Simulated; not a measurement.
# Pr2Ti2S2O5, PBE: a self-consistent calculation at fixed positions

Program: an electronic-structure code (development build), plane waves with its own PAW datasets. The cell matches entry 7110442 of the Crystallography Open Database, at 1.018 times its volume per atom.

## Input

Lengths are in Å, energies in eV and positions fractional. Keys for the starting density, mixing and convergence are left out.

```yaml
crystal:
  lattice:
    - [0.0, 3.894562, 0.0]
    - [3.894562, 0.0, 0.0]
    - [1.947281, 1.947281, -11.588109]
  atoms:
    - { symbol: Pr, position: [0.33434, 0.33434, 0.33132] }
    - { symbol: Pr, position: [0.66566, 0.66566, 0.66868] }
    - { symbol: Ti, position: [0.07796, 0.07796, 0.84408] }
    - { symbol: Ti, position: [0.92204, 0.92204, 0.15592] }
    - { symbol: S, position: [0.20301, 0.20301, 0.59398] }
    - { symbol: S, position: [0.79699, 0.79699, 0.40602] }
    - { symbol: O, position: [0.5967, 0.0967, 0.8066] }
    - { symbol: O, position: [0.0967, 0.5967, 0.8066] }
    - { symbol: O, position: [0.4033, 0.9033, 0.1934] }
    - { symbol: O, position: [0.9033, 0.4033, 0.1934] }
    - { symbol: O, position: [0.0, 0.0, 0.0] }
kpoints:
  mp_grid: { grid: [5, 5, 2], shift: [0.0, 0.0, 0.5] }
magnetization:
  spin_polarized: false
scf:
  occupations: { method: fermi_dirac }
  lower_state_search: "off"
hamiltonian:
  pseudopotentials: { kind: paw }
  xc: pbe
basis:
  ecutwfc: 420
```

## Result

- Free energy: -23527.9421 eV per cell, -2138.9038 eV per atom (its zero depends on the PAW datasets)
- Energy extrapolated to zero smearing: -23527.4621 eV per cell
- Valence electrons: 92
- k-points at the start of the run: 15
- Spin: not polarised

Electrons near each atom are the smooth valence density's integral over a sphere (radii in Å: Pr 1.40, Ti 1.40, S 1.32, O 0.95). The spheres may overlap, only waves up to 11 Å⁻¹ are summed, and the values aren't ionic charges.

| Atom | Electrons |
|---|---|
| Pr 1 | 10.39 |
| Pr 2 | 10.39 |
| Ti 3 | 11.77 |
| Ti 4 | 11.77 |
| S 5 | 5.42 |
| S 6 | 5.42 |
| O 7 | 5.70 |
| O 8 | 5.70 |
| O 9 | 5.70 |
| O 10 | 5.70 |
| O 11 | 5.74 |

Long-wave Fourier components of the smooth valence density, as its integral over the cell times exp(-iG·r), in electrons:

| h k l | d, Å | Re | Im |
|---|---|---|---|
| 0 0 1 | 11.588 | 5.56 | 0.00 |
| 0 0 2 | 5.794 | -25.6 | 0.00 |
| 0 0 3 | 3.863 | -12.7 | 0.00 |
| 0 1 0 | 3.841 | 14.5 | 0.00 |
| 0 1 1 | 3.841 | 14.5 | 0.00 |
| 1 0 0 | 3.841 | 14.5 | 0.00 |
| 1 0 1 | 3.841 | 14.5 | 0.00 |
| 0 1 2 | 3.478 | 14.7 | 0.00 |
| 0 1 -1 | 3.478 | 14.7 | 0.00 |
| 1 0 2 | 3.478 | 14.7 | 0.00 |
| 1 0 -1 | 3.478 | 14.7 | 0.00 |
| 0 1 3 | 2.982 | -6.45 | 0.00 |
| 0 1 -2 | 2.982 | -6.45 | 0.00 |
| 1 0 3 | 2.982 | -6.45 | 0.00 |

This state isn't known to be the ground state.
